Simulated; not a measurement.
# Cd2Sb2CaHg, PBEsol: a self-consistent calculation at fixed positions

Program: an electronic-structure code (development build), plane waves with its own PAW datasets. The cell is a crystal's, with a point defect. It was generated, and needn't be a real material.

## Input

Lengths are in Å, energies in eV and positions fractional. Keys for the starting density, mixing and convergence are left out.

```yaml
crystal:
  lattice:
    - [2.600197, 4.329498, -0.124023]
    - [-2.65629, 4.361884, -0.093281]
    - [-0.050236, -0.205016, 8.210497]
  atoms:
    - { symbol: Cd, position: [0.317473, 0.291858, 0.623606] }
    - { symbol: Cd, position: [0.646712, 0.635639, 0.412111] }
    - { symbol: Sb, position: [0.359754, 0.344189, 0.234159] }
    - { symbol: Sb, position: [0.693782, 0.683143, 0.740106] }
    - { symbol: Ca, position: [0.940712, 0.974419, 0.97494] }
    - { symbol: Hg, position: [0.038822, 0.005307, 0.608697] }
kpoints:
  mp_grid: { grid: [4, 4, 3], shift: [0.0, 0.5, 0.5] }
magnetization:
  spin_polarized: false
scf:
  occupations: { method: fermi_dirac }
  lower_state_search: "off"
hamiltonian:
  pseudopotentials: { kind: paw }
  xc: pbesol
basis:
  ecutwfc: 420
```

## Result

- Free energy: -44645.7919 eV per cell, -7440.9653 eV per atom (its zero depends on the PAW datasets)
- Energy extrapolated to zero smearing: -44645.7689 eV per cell
- Valence electrons: 100
- k-points at the start of the run: 24
- Spin: not polarised

Electrons near each atom are the smooth valence density's integral over a sphere (radii in Å: Cd 1.40, Sb 1.40, Ca 1.40, Hg 1.40). The spheres may overlap, only waves up to 11 Å⁻¹ are summed, and the values aren't ionic charges.

| Atom | Electrons |
|---|---|
| Cd 1 | 18.80 |
| Cd 2 | 18.68 |
| Sb 3 | 13.00 |
| Sb 4 | 13.17 |
| Ca 5 | 8.32 |
| Hg 6 | 18.71 |

Long-wave Fourier components of the smooth valence density, as its integral over the cell times exp(-iG·r), in electrons:

| h k l | d, Å | Re | Im |
|---|---|---|---|
| 0 0 1 | 8.202 | -34.5 | 16.4 |
| 0 1 0 | 4.522 | -3.19 | -1.91 |
| 1 0 0 | 4.471 | -5.83 | -1.15 |
| 1 1 0 | 4.341 | -6.00 | -3.26 |
| 0 0 2 | 4.101 | -4.85 | -18.1 |
| 1 0 -1 | 3.987 | 7.03 | -10.4 |
| 0 1 -1 | 3.986 | 8.08 | -14.0 |
| 0 1 1 | 3.935 | 4.32 | 15.4 |
| 1 1 -1 | 3.919 | 1.04 | 15.5 |
| 1 0 1 | 3.867 | 7.01 | 16.9 |
| 1 1 1 | 3.760 | 10.4 | 12.3 |
| 1 0 -2 | 3.078 | 38.5 | 15.1 |
| 0 1 -2 | 3.062 | 35.7 | 18.0 |
| 1 1 -2 | 3.059 | -2.53 | -5.01 |

This state isn't known to be the ground state.
